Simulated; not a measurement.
# La2SnZn, r2SCAN0: a self-consistent calculation at fixed positions

Program: an electronic-structure code (development build), plane waves with its own PAW datasets. The cell is a known structure type with other elements put in, then strained and with its atoms displaced. It was generated, and needn't be a real material.

## Input

Lengths are in Å, energies in eV and positions fractional. Keys for the starting density, mixing and convergence are left out.

```yaml
crystal:
  lattice:
    - [-0.026128, 4.026421, 4.057502]
    - [3.974095, -0.01377, 4.045145]
    - [4.033677, 4.073646, -0.073353]
  atoms:
    - { symbol: La, position: [0.316411, 0.190309, 0.286702] }
    - { symbol: La, position: [0.766865, 0.715382, 0.81115] }
    - { symbol: Sn, position: [0.00942, 0.979613, 0.966077] }
    - { symbol: Zn, position: [0.526213, 0.517979, 0.500751] }
kpoints:
  mp_grid: { grid: [2, 2, 2], shift: [0, 0, 0] }
magnetization:
  spin_polarized: false
scf:
  occupations: { method: cold, width: 0.0135 }
hamiltonian:
  pseudopotentials: { kind: paw }
  xc: r2scan0
basis:
  ecutwfc: 500
```

## Result

The hybrid ran on the mesh above. Its free energy and density were then corrected to a 4×4×4 mesh, by adding the change that an r2SCAN run showed between the two meshes.

- Free energy: -21893.6196 eV per cell, -5473.4049 eV per atom (its zero depends on the PAW datasets)
- Valence electrons: 48
- k-points at the start of the run: 8
- Spin: not polarised

Electrons near each atom are the smooth valence density's integral over a sphere (radii in Å: La 1.40, Sn 1.40, Zn 1.40). The spheres may overlap, only waves up to 11 Å⁻¹ are summed, and the values aren't ionic charges.

| Atom | Electrons |
|---|---|
| La 1 | 8.09 |
| La 2 | 8.09 |
| Sn 3 | 12.29 |
| Zn 4 | 11.02 |

Long-wave Fourier components of the smooth valence density, as its integral over the cell times exp(-iG·r), in electrons:

| h k l | d, Å | Re | Im |
|---|---|---|---|
| 0 0 1 | 4.750 | 1.58 | 2.02 |
| 1 0 0 | 4.677 | -1.16 | 1.57 |
| 0 1 0 | 4.657 | 1.81 | 2.89 |
| 1 1 1 | 4.637 | 0.70 | 5.84 |
| 1 1 0 | 4.087 | 7.81 | -2.41 |
| 1 0 1 | 4.056 | 9.83 | 6.41 |
| 0 1 1 | 4.016 | 7.73 | 2.43 |
| 0 1 -1 | 2.901 | 22.1 | 2.56 |
| 1 0 -1 | 2.895 | 22.8 | -3.10 |
| 1 1 2 | 2.866 | 20.7 | -2.50 |
| 2 1 1 | 2.858 | 21.0 | -5.43 |
| 1 -1 0 | 2.843 | 21.7 | -5.48 |
| 1 2 1 | 2.835 | 21.5 | 0.09 |
| 1 1 -1 | 2.485 | -1.40 | 0.87 |

This state isn't known to be the ground state.
